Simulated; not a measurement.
# Os4Th2, a composed functional: a self-consistent calculation at fixed positions

Program: an electronic-structure code (development build), plane waves with its own PAW datasets. The cell is strained, with displaced atoms. It was generated, and needn't be a real material.

## Input

Lengths are in Å, energies in eV and positions fractional. Keys for the starting density, mixing and convergence are left out.

```yaml
crystal:
  lattice:
    - [0.016118, 3.851646, 3.862851]
    - [3.916174, -0.058766, 3.937735]
    - [3.85965, 3.870006, -0.002242]
  atoms:
    - { symbol: Os, position: [0.639843, 0.620635, 0.623011] }
    - { symbol: Os, position: [0.119442, 0.601676, 0.658819] }
    - { symbol: Os, position: [0.624488, 0.623543, 0.116937] }
    - { symbol: Os, position: [0.642363, 0.142464, 0.609409] }
    - { symbol: Th, position: [0.000212, 0.973895, 0.014152] }
    - { symbol: Th, position: [0.254679, 0.227447, 0.274167] }
kpoints:
  mp_grid: { grid: [4, 4, 4], shift: [0.0, 0.0, 0.5] }
magnetization:
  spin_polarized: false
scf:
  occupations: { method: gaussian, width: 0.0171 }
  lower_state_search: "off"
hamiltonian:
  pseudopotentials: { kind: paw }
  xc: { exchange: rpw86, correlation: pbe }
basis:
  ecutwfc: 420
```

## Result

- Free energy: -72502.7484 eV per cell, -12083.7914 eV per atom (its zero depends on the PAW datasets)
- Energy extrapolated to zero smearing: -72502.7482 eV per cell
- Valence electrons: 88
- k-points at the start of the run: 32
- Spin: not polarised

Electrons near each atom are the smooth valence density's integral over a sphere (radii in Å: Os 1.40, Th 1.40). The spheres may overlap, only waves up to 11 Å⁻¹ are summed, and the values aren't ionic charges.

| Atom | Electrons |
|---|---|
| Os 1 | 14.92 |
| Os 2 | 14.92 |
| Os 3 | 14.92 |
| Os 4 | 14.90 |
| Th 5 | 8.70 |
| Th 6 | 8.69 |

Long-wave Fourier components of the smooth valence density, as its integral over the cell times exp(-iG·r), in electrons:

| h k l | d, Å | Re | Im |
|---|---|---|---|
| 0 1 0 | 4.565 | -11.9 | 9.02 |
| 0 0 1 | 4.478 | -9.91 | 10.9 |
| 1 1 1 | 4.475 | -10.3 | -9.45 |
| 1 0 0 | 4.450 | -8.44 | 12.3 |
| 1 1 0 | 3.900 | -0.23 | -0.14 |
| 1 0 1 | 3.889 | 0.43 | 0.37 |
| 0 1 1 | 3.879 | -0.85 | 0.54 |
| 0 1 -1 | 2.782 | 5.72 | 6.95 |
| 1 2 1 | 2.776 | 6.31 | 4.83 |
| 1 -1 0 | 2.761 | 6.05 | -1.20 |
| 1 1 2 | 2.733 | 5.78 | -3.41 |
| 2 1 1 | 2.727 | 5.81 | -0.14 |
| 1 0 -1 | 2.725 | 5.97 | -3.52 |
| 1 2 0 | 2.377 | 14.3 | 9.07 |

This state isn't known to be the ground state.
